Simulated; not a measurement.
# B4C4Er2, PBE: a self-consistent calculation at fixed positions

Program: an electronic-structure code (development build), plane waves with its own PAW datasets. The cell is a crystal's, with a point defect. It was generated, and needn't be a real material.

## Input

Lengths are in Å, energies in eV and positions fractional. Keys for the starting density, mixing and convergence are left out.

```yaml
crystal:
  lattice:
    - [5.26941, 0.015229, -0.035686]
    - [0.015229, 5.204367, -0.037923]
    - [-0.023464, -0.024935, 3.516281]
  atoms:
    - { symbol: B, position: [0.358285, 0.860288, 0.499897] }
    - { symbol: B, position: [0.145538, 0.35526, 0.490821] }
    - { symbol: B, position: [0.642802, 0.148175, 0.516916] }
    - { symbol: C, position: [0.860617, 0.628967, 0.504394] }
    - { symbol: Er, position: [0.004566, 0.001478, 0.993954] }
    - { symbol: Er, position: [0.497442, 0.500671, 0.998596] }
    - { symbol: C, position: [0.163961, 0.666753, 0.499332] }
    - { symbol: C, position: [0.337434, 0.160724, 0.487485] }
    - { symbol: C, position: [0.844349, 0.341936, 0.492738] }
    - { symbol: B, position: [0.666002, 0.842084, 0.492367] }
kpoints:
  mp_grid: { grid: [4, 4, 5], shift: [0.0, 0.5, 0.5] }
magnetization:
  spin_polarized: false
scf:
  occupations: { method: fermi_dirac }
  lower_state_search: "off"
hamiltonian:
  pseudopotentials: { kind: paw }
  xc: pbe
basis:
  ecutwfc: 420
```

## Result

- Free energy: -25801.6351 eV per cell, -2580.1635 eV per atom (its zero depends on the PAW datasets)
- Energy extrapolated to zero smearing: -25801.1261 eV per cell
- Valence electrons: 72
- k-points at the start of the run: 40
- Spin: not polarised

Electrons near each atom are the smooth valence density's integral over a sphere (radii in Å: B 1.15, C 1.06, Er 1.40). The spheres may overlap, only waves up to 11 Å⁻¹ are summed, and the values aren't ionic charges.

| Atom | Electrons |
|---|---|
| B 1 | 4.04 |
| B 2 | 4.06 |
| B 3 | 3.92 |
| C 4 | 4.38 |
| Er 5 | 20.20 |
| Er 6 | 20.20 |
| C 7 | 4.38 |
| C 8 | 4.46 |
| C 9 | 4.50 |
| B 10 | 3.87 |

Long-wave Fourier components of the smooth valence density, as its integral over the cell times exp(-iG·r), in electrons:

| h k l | d, Å | Re | Im |
|---|---|---|---|
| 1 0 0 | 5.269 | 1.22 | -1.04 |
| 0 1 0 | 5.204 | -1.21 | -0.36 |
| 1 1 0 | 3.713 | 26.8 | -0.70 |
| 1 -1 0 | 3.692 | 26.3 | -1.82 |
| 0 0 1 | 3.516 | 14.0 | 0.47 |
| 1 0 -1 | 2.943 | -0.83 | -0.85 |
| 0 1 -1 | 2.933 | 1.20 | -0.31 |
| 1 0 1 | 2.907 | -1.29 | -0.06 |
| 0 1 1 | 2.894 | 0.85 | 0.56 |
| 2 0 0 | 2.635 | 21.8 | 1.44 |
| 0 2 0 | 2.602 | 21.9 | -1.88 |
| 1 1 -1 | 2.578 | 30.2 | -0.94 |
| 1 -1 1 | 2.547 | 30.1 | 2.07 |
| 1 -1 -1 | 2.545 | 30.0 | 1.08 |

This state isn't known to be the ground state.
